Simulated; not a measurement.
# LaOs3, a composed functional: a self-consistent calculation at fixed positions

Program: an electronic-structure code (development build), plane waves with its own PAW datasets. The system is an isolated atom, molecule or cluster in a periodic box.

## Input

Lengths are in Å, energies in eV and positions fractional. Keys for the starting density, mixing and convergence are left out.

```yaml
crystal:
  lattice:
    - [15.167016, 0.0, 0.0]
    - [0.0, 15.167016, 0.0]
    - [0.0, 0.0, 15.167016]
  atoms:
    - { symbol: La, position: [0.5, 0.5, 0.5] }
    - { symbol: Os, position: [0.63721606, 0.5, 0.339914596] }
    - { symbol: Os, position: [0.63721606, 0.5, 0.660085404] }
    - { symbol: Os, position: [0.5, 0.63721606, 0.660085404] }
kpoints:
  mp_grid: { grid: [1, 1, 1], shift: [0.0, 0.0, 0.0] }
magnetization:
  spin_polarized: false
scf:
  occupations: { method: fermi_dirac }
  lower_state_search: "off"
hamiltonian:
  pseudopotentials: { kind: paw }
  xc:
    exchange: { pbe: { weight: 1.0, kappa: 0.499, mu: 0.1807 } }
    correlation: { pbe: { weight: 1.0, beta: 0.0781 } }
basis:
  ecutwfc: 420
```

## Result

- Free energy: -40098.3200 eV per cell, -10024.5800 eV per atom (its zero depends on the PAW datasets)
- Energy extrapolated to zero smearing: -40097.7579 eV per cell
- Valence electrons: 59
- k-points at the start of the run: 1
- Spin: not polarised

Electrons near each atom are the smooth valence density's integral over a sphere (radii in Å: La 1.40, Os 1.40). The spheres may overlap, only waves up to 11 Å⁻¹ are summed, and the values aren't ionic charges.

| Atom | Electrons |
|---|---|
| La 1 | 8.14 |
| Os 2 | 14.23 |
| Os 3 | 14.23 |
| Os 4 | 14.24 |

Long-wave Fourier components of the smooth valence density, as its integral over the cell times exp(-iG·r), in electrons:

| h k l | d, Å | Re | Im |
|---|---|---|---|
| 0 0 1 | 15.167 | -35.3 | 13.2 |
| 0 1 0 | 15.167 | -51.8 | 12.0 |
| 1 0 0 | 15.167 | -46.4 | 24.1 |
| 0 1 1 | 10.725 | 21.6 | -14.8 |
| 0 1 -1 | 10.725 | 41.3 | 2.08 |
| 1 0 1 | 10.725 | 28.6 | -25.6 |
| 1 0 -1 | 10.725 | 28.5 | 0.23 |
| 1 1 0 | 10.725 | 39.7 | -35.1 |
| 1 -1 0 | 10.725 | 39.8 | -11.7 |
| 1 1 1 | 8.757 | -15.5 | 26.7 |
| 1 1 -1 | 8.757 | -34.3 | 10.3 |
| 1 -1 1 | 8.757 | -34.6 | 14.5 |
| 1 -1 -1 | 8.757 | -15.3 | -2.16 |
| 0 0 2 | 7.583 | -9.75 | -13.1 |

This state isn't known to be the ground state.
